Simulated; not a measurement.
# OsO2K2Cl4, a composed functional: a self-consistent calculation at fixed positions

Program: an electronic-structure code (development build), plane waves with its own PAW datasets. The cell is disordered. It was generated, and needn't be a real material.

## Input

Lengths are in Å, energies in eV and positions fractional. Keys for the starting density, mixing and convergence are left out.

```yaml
crystal:
  lattice:
    - [5.459746, -0.18528, -0.318353]
    - [-0.335274, 6.192767, -0.241154]
    - [0.245445, 0.440258, 6.425745]
  atoms:
    - { symbol: Os, position: [0.136647, 0.155837, 0.530506] }
    - { symbol: O, position: [0.725539, 0.552951, 0.176095] }
    - { symbol: O, position: [0.30803, 0.661687, 0.557275] }
    - { symbol: K, position: [0.171037, 0.371115, 0.025393] }
    - { symbol: K, position: [0.627214, 0.980217, 0.826017] }
    - { symbol: Cl, position: [0.903032, 0.538941, 0.580362] }
    - { symbol: Cl, position: [0.330033, 0.825847, 0.234979] }
    - { symbol: Cl, position: [0.770369, 0.860375, 0.365695] }
    - { symbol: Cl, position: [0.611557, 0.253917, 0.377892] }
kpoints:
  mp_grid: { grid: [4, 3, 3], shift: [0.0, 0.5, 0.5] }
magnetization:
  spin_polarized: false
scf:
  occupations: { method: gaussian, width: 0.1691 }
  lower_state_search: "off"
hamiltonian:
  pseudopotentials: { kind: paw }
  xc: { exchange: { b88: 0.44, rpbe: 0.56 }, correlation: lyp }
basis:
  ecutwfc: 420
```

## Result

- Free energy: -19949.0126 eV per cell, -2216.5570 eV per atom (its zero depends on the PAW datasets)
- Energy extrapolated to zero smearing: -19948.9092 eV per cell
- Valence electrons: 74
- k-points at the start of the run: 19
- Spin: not polarised

Electrons near each atom are the smooth valence density's integral over a sphere (radii in Å: Os 1.40, O 0.95, K 1.40, Cl 1.28). The spheres may overlap, only waves up to 11 Å⁻¹ are summed, and the values aren't ionic charges.

| Atom | Electrons |
|---|---|
| Os 1 | 14.19 |
| O 2 | 5.31 |
| O 3 | 5.26 |
| K 4 | 7.81 |
| K 5 | 7.81 |
| Cl 6 | 6.04 |
| Cl 7 | 6.10 |
| Cl 8 | 6.08 |
| Cl 9 | 6.06 |

Long-wave Fourier components of the smooth valence density, as its integral over the cell times exp(-iG·r), in electrons:

| h k l | d, Å | Re | Im |
|---|---|---|---|
| 0 0 1 | 6.442 | -18.4 | -6.68 |
| 0 1 0 | 6.182 | 2.15 | -3.83 |
| 1 0 0 | 5.451 | 2.54 | -3.47 |
| 0 1 1 | 4.518 | -1.66 | 6.93 |
| 0 1 -1 | 4.404 | -9.00 | -1.64 |
| 1 -1 0 | 4.272 | 2.01 | 7.37 |
| 1 0 -1 | 4.203 | -9.78 | 0.26 |
| 1 0 1 | 4.121 | -3.38 | 7.17 |
| 1 1 0 | 3.927 | -11.4 | -8.22 |
| 1 -1 -1 | 3.616 | 2.79 | 6.73 |
| 1 -1 1 | 3.507 | -12.2 | 1.94 |
| 1 1 1 | 3.356 | -9.70 | 1.38 |
| 1 1 -1 | 3.350 | -2.38 | 11.2 |
| 0 0 2 | 3.221 | 9.25 | -4.22 |

This state isn't known to be the ground state.
